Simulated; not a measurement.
# P2S2C2, PBE: a self-consistent calculation at fixed positions

Program: an electronic-structure code (development build), plane waves with its own PAW datasets. The cell is a known structure type with other elements put in, then strained and with its atoms displaced. It was generated, and needn't be a real material.

## Input

Lengths are in Å, energies in eV and positions fractional. Keys for the starting density, mixing and convergence are left out.

```yaml
crystal:
  lattice:
    - [3.616115, 0.084952, 0.124975]
    - [0.084952, 3.42649, -0.0016]
    - [0.221901, -0.002842, 6.0613]
  atoms:
    - { symbol: P, position: [0.761201, 0.221694, 0.003087] }
    - { symbol: P, position: [0.275461, 0.764777, 0.009568] }
    - { symbol: S, position: [0.232621, 0.248111, 0.652478] }
    - { symbol: S, position: [0.771423, 0.758552, 0.352976] }
    - { symbol: C, position: [0.270631, 0.243626, 0.225352] }
    - { symbol: C, position: [0.780191, 0.766951, 0.763899] }
kpoints:
  mp_grid: { grid: [5, 5, 3], shift: [0.0, 0.0, 0.5] }
magnetization:
  spin_polarized: false
scf:
  occupations: { method: fermi_dirac }
  lower_state_search: "off"
hamiltonian:
  pseudopotentials: { kind: paw }
  xc: pbe
basis:
  ecutwfc: 420
```

## Result

- Free energy: -3805.1688 eV per cell, -634.1948 eV per atom (its zero depends on the PAW datasets)
- Energy extrapolated to zero smearing: -3805.1119 eV per cell
- Valence electrons: 30
- k-points at the start of the run: 38
- Spin: not polarised

Electrons near each atom are the smooth valence density's integral over a sphere (radii in Å: P 1.39, S 1.32, C 1.06). The spheres may overlap, only waves up to 11 Å⁻¹ are summed, and the values aren't ionic charges.

| Atom | Electrons |
|---|---|
| P 1 | 4.87 |
| P 2 | 4.85 |
| S 3 | 5.07 |
| S 4 | 5.08 |
| C 5 | 3.43 |
| C 6 | 3.34 |

Long-wave Fourier components of the smooth valence density, as its integral over the cell times exp(-iG·r), in electrons:

| h k l | d, Å | Re | Im |
|---|---|---|---|
| 0 0 1 | 6.050 | 2.68 | -0.19 |
| 1 0 0 | 3.606 | 0.74 | -0.03 |
| 0 1 0 | 3.424 | 1.15 | -0.02 |
| 1 0 1 | 3.199 | -0.78 | 0.49 |
| 0 0 2 | 3.025 | -2.50 | -0.48 |
| 1 0 -1 | 3.005 | -0.19 | -0.84 |
| 0 1 -1 | 2.984 | 0.63 | -0.24 |
| 0 1 1 | 2.975 | 0.17 | -0.16 |
| 1 1 0 | 2.545 | -4.92 | 0.64 |
| 1 -1 0 | 2.425 | 4.76 | -0.11 |
| 1 0 2 | 2.403 | -4.02 | 0.26 |
| 1 1 1 | 2.387 | 3.02 | -0.16 |
| 1 1 -1 | 2.307 | 2.56 | -0.06 |
| 1 -1 1 | 2.291 | -2.88 | 0.23 |

This state isn't known to be the ground state.
